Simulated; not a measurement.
# HgEu, a composed functional: a self-consistent calculation at fixed positions

Program: an electronic-structure code (development build), plane waves with its own PAW datasets. The cell matches entry 1524578 of the Crystallography Open Database, at 0.978 times its volume per atom.

## Input

Lengths are in Å, energies in eV and positions fractional. Keys for the starting density, mixing and convergence are left out.

```yaml
crystal:
  lattice:
    - [3.85109, 0.0, 0.0]
    - [0.0, 3.85109, 0.0]
    - [0.0, 0.0, 3.85109]
  atoms:
    - { symbol: Hg, position: [0.5, 0.5, 0.5] }
    - { symbol: Eu, position: [0.0, 0.0, 0.0], spin: 7.0 }
kpoints:
  mp_grid: { grid: [3, 3, 3], shift: [0, 0, 0] }
magnetization:
  spin_polarized: true
scf:
  occupations: { method: fermi_dirac }
hamiltonian:
  pseudopotentials: { kind: paw }
  xc: { preset: r2scan0, exx: 0.089 }
basis:
  ecutwfc: 500
```

## Result

The hybrid ran on the mesh above. Its free energy and density were then corrected to a 5×5×5 mesh, by adding the change that an r2SCAN run showed between the two meshes.

- Free energy: -22607.4171 eV per cell, -11303.7085 eV per atom (its zero depends on the PAW datasets)
- Valence electrons: 37
- k-points at the start of the run: 4
- Spin: collinear
- Total spin moment of the cell: about 8.1 μB

Electrons near each atom are the smooth valence density's integral over a sphere (radii in Å: Hg 1.40, Eu 1.40). The spheres may overlap, only waves up to 11 Å⁻¹ are summed, and the values aren't ionic charges. The spin moments are the program's own, from other spheres that don't overlap.

| Atom | Electrons | Spin moment, μB |
|---|---|---|
| Hg 1 | 18.65 | 0.32 |
| Eu 2 | 14.83 | 7.20 |

Long-wave Fourier components of the smooth valence density, as its integral over the cell times exp(-iG·r), in electrons:

| h k l | d, Å | Re | Im |
|---|---|---|---|
| 0 0 1 | 3.851 | -3.20 | 0.00 |
| 0 1 0 | 3.851 | -3.20 | 0.00 |
| 1 0 0 | 3.851 | -3.20 | 0.00 |
| 0 1 1 | 2.723 | 20.4 | 0.00 |
| 0 1 -1 | 2.723 | 20.4 | 0.00 |
| 1 0 1 | 2.723 | 20.4 | 0.00 |
| 1 0 -1 | 2.723 | 20.4 | 0.00 |
| 1 1 0 | 2.723 | 20.4 | 0.00 |
| 1 -1 0 | 2.723 | 20.4 | 0.00 |
| 1 1 1 | 2.223 | -1.79 | 0.00 |
| 1 1 -1 | 2.223 | -1.79 | 0.00 |
| 1 -1 1 | 2.223 | -1.79 | 0.00 |
| 1 -1 -1 | 2.223 | -1.79 | 0.00 |
| 0 0 2 | 1.925 | 13.0 | 0.00 |

This state isn't known to be the ground state.
